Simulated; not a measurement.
# Si2Zr2O8, r2SCAN: a self-consistent calculation at fixed positions

Program: an electronic-structure code (development build), plane waves with its own PAW datasets. The cell is strained, with displaced atoms. It was generated, and needn't be a real material.

## Input

Lengths are in Å, energies in eV and positions fractional. Keys for the starting density, mixing and convergence are left out.

```yaml
crystal:
  lattice:
    - [-3.309954, 3.375005, 3.092428]
    - [3.288655, -3.290124, 2.974895]
    - [3.282119, 3.262289, -2.998471]
  atoms:
    - { symbol: Si, position: [0.37054, 0.63535, 0.738353] }
    - { symbol: Si, position: [0.636922, 0.350418, 0.245357] }
    - { symbol: Zr, position: [0.875731, 0.099351, 0.748753] }
    - { symbol: Zr, position: [0.12728, 0.880562, 0.244303] }
    - { symbol: O, position: [0.297742, 0.214751, 0.077906] }
    - { symbol: O, position: [0.201738, 0.616325, 0.941163] }
    - { symbol: O, position: [0.644977, 0.206168, 0.412424] }
    - { symbol: O, position: [0.192901, 0.247506, 0.56827] }
    - { symbol: O, position: [0.771789, 0.832888, 0.971529] }
    - { symbol: O, position: [0.769864, 0.674752, 0.417639] }
    - { symbol: O, position: [0.370539, 0.790341, 0.567995] }
    - { symbol: O, position: [0.80422, 0.376299, 0.062738] }
kpoints:
  mp_grid: { grid: [4, 4, 4], shift: [0.5, 0.5, 0.5] }
magnetization:
  spin_polarized: false
scf:
  occupations: { method: fermi_dirac }
  lower_state_search: "off"
hamiltonian:
  pseudopotentials: { kind: paw }
  xc: r2scan
basis:
  ecutwfc: 500
```

## Result

- Free energy: -14232.5943 eV per cell, -1186.0495 eV per atom (its zero depends on the PAW datasets)
- Energy extrapolated to zero smearing: -14232.5943 eV per cell
- Valence electrons: 80
- k-points at the start of the run: 32
- Spin: not polarised

Electrons near each atom are the smooth valence density's integral over a sphere (radii in Å: Si 1.40, Zr 1.40, O 0.95). The spheres may overlap, only waves up to 11 Å⁻¹ are summed, and the values aren't ionic charges.

| Atom | Electrons |
|---|---|
| Si 1 | 6.94 |
| Si 2 | 10.11 |
| Zr 3 | 9.86 |
| Zr 4 | 10.12 |
| O 5 | 5.94 |
| O 6 | 5.87 |
| O 7 | 6.09 |
| O 8 | 5.86 |
| O 9 | 5.85 |
| O 10 | 6.01 |
| O 11 | 6.04 |
| O 12 | 5.95 |

Long-wave Fourier components of the smooth valence density, as the integral over the cell of the density times exp(-iG·r), in electrons:

| h k l | d, Å | Re | Im |
|---|---|---|---|
| 1 -1 0 | 4.688 | 0.91 | -1.14 |
| 0 0 1 | 4.649 | 1.13 | -2.90 |
| 1 0 0 | 4.541 | 6.92 | 0.81 |
| 1 0 -1 | 4.472 | 6.12 | -1.26 |
| 0 1 0 | 4.441 | 6.40 | -0.74 |
| 0 1 -1 | 4.415 | -4.63 | -1.26 |
| 1 -1 1 | 3.318 | -21.7 | 0.47 |
| 1 -1 -1 | 3.285 | 22.1 | -0.60 |
| 1 1 -1 | 3.033 | 0.26 | 5.16 |
| 2 -1 0 | 2.699 | 5.25 | 0.68 |
| 1 0 1 | 2.677 | 6.05 | 1.39 |
| 2 -1 -1 | 2.675 | -3.31 | 0.60 |
| 0 1 1 | 2.648 | -2.58 | 1.40 |
| 1 -2 1 | 2.639 | 3.06 | -0.69 |

This state isn't known to be the ground state.
